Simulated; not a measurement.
# HfAu, r2SCAN0: a self-consistent calculation at fixed positions

Program: an electronic-structure code (development build), plane waves with its own PAW datasets. The cell is a known structure type with other elements put in, then strained and with its atoms displaced. It was generated, and needn't be a real material.

## Input

Lengths are in Å, energies in eV and positions fractional. Keys for the starting density, mixing and convergence are left out.

```yaml
crystal:
  lattice:
    - [3.083011, -0.049165, 0.11417]
    - [-0.049165, 3.427094, -0.000546]
    - [0.11417, -0.000546, 3.156762]
  atoms:
    - { symbol: Hf, position: [0.013988, 0.001155, 0.004131] }
    - { symbol: Au, position: [0.499398, 0.505831, 0.510047] }
kpoints:
  mp_grid: { grid: [4, 4, 4], shift: [0, 0, 0] }
magnetization:
  spin_polarized: false
scf:
  occupations: { method: fermi_dirac, width: 0.0113 }
hamiltonian:
  pseudopotentials: { kind: paw }
  xc: r2scan0
basis:
  ecutwfc: 500
```

## Result

The hybrid ran on the mesh above. Its free energy and density were then corrected to a 6×5×6 mesh, by adding the change that an r2SCAN run showed between the two meshes.

- Free energy: -28889.3922 eV per cell, -14444.6961 eV per atom (its zero depends on the PAW datasets)
- Valence electrons: 45
- k-points at the start of the run: 36
- Spin: not polarised

Electrons near each atom are the smooth valence density's integral over a sphere (radii in Å: Hf 1.40, Au 1.40). The spheres may overlap, only waves up to 11 Å⁻¹ are summed, and the values aren't ionic charges.

| Atom | Electrons |
|---|---|
| Hf 1 | 24.16 |
| Au 2 | 18.37 |

Long-wave Fourier components of the smooth valence density, as its integral over the cell times exp(-iG·r), in electrons:

| h k l | d, Å | Re | Im |
|---|---|---|---|
| 0 1 0 | 3.426 | 5.84 | 0.34 |
| 0 0 1 | 3.150 | 5.66 | 0.32 |
| 1 0 0 | 3.076 | 5.53 | -1.60 |
| 1 -1 0 | 2.324 | 22.9 | -0.78 |
| 0 1 1 | 2.321 | 22.9 | -1.35 |
| 0 1 -1 | 2.317 | 22.9 | 0.50 |
| 1 0 1 | 2.286 | 22.5 | -2.09 |
| 1 1 0 | 2.255 | 22.1 | -1.58 |
| 1 0 -1 | 2.125 | 20.6 | -0.28 |
| 1 -1 1 | 1.921 | 5.03 | -1.09 |
| 1 1 1 | 1.883 | 5.03 | -0.77 |
| 1 -1 -1 | 1.823 | 5.01 | -1.19 |
| 1 1 -1 | 1.788 | 4.92 | -0.90 |
| 0 2 0 | 1.713 | 15.0 | -0.52 |

This state isn't known to be the ground state.
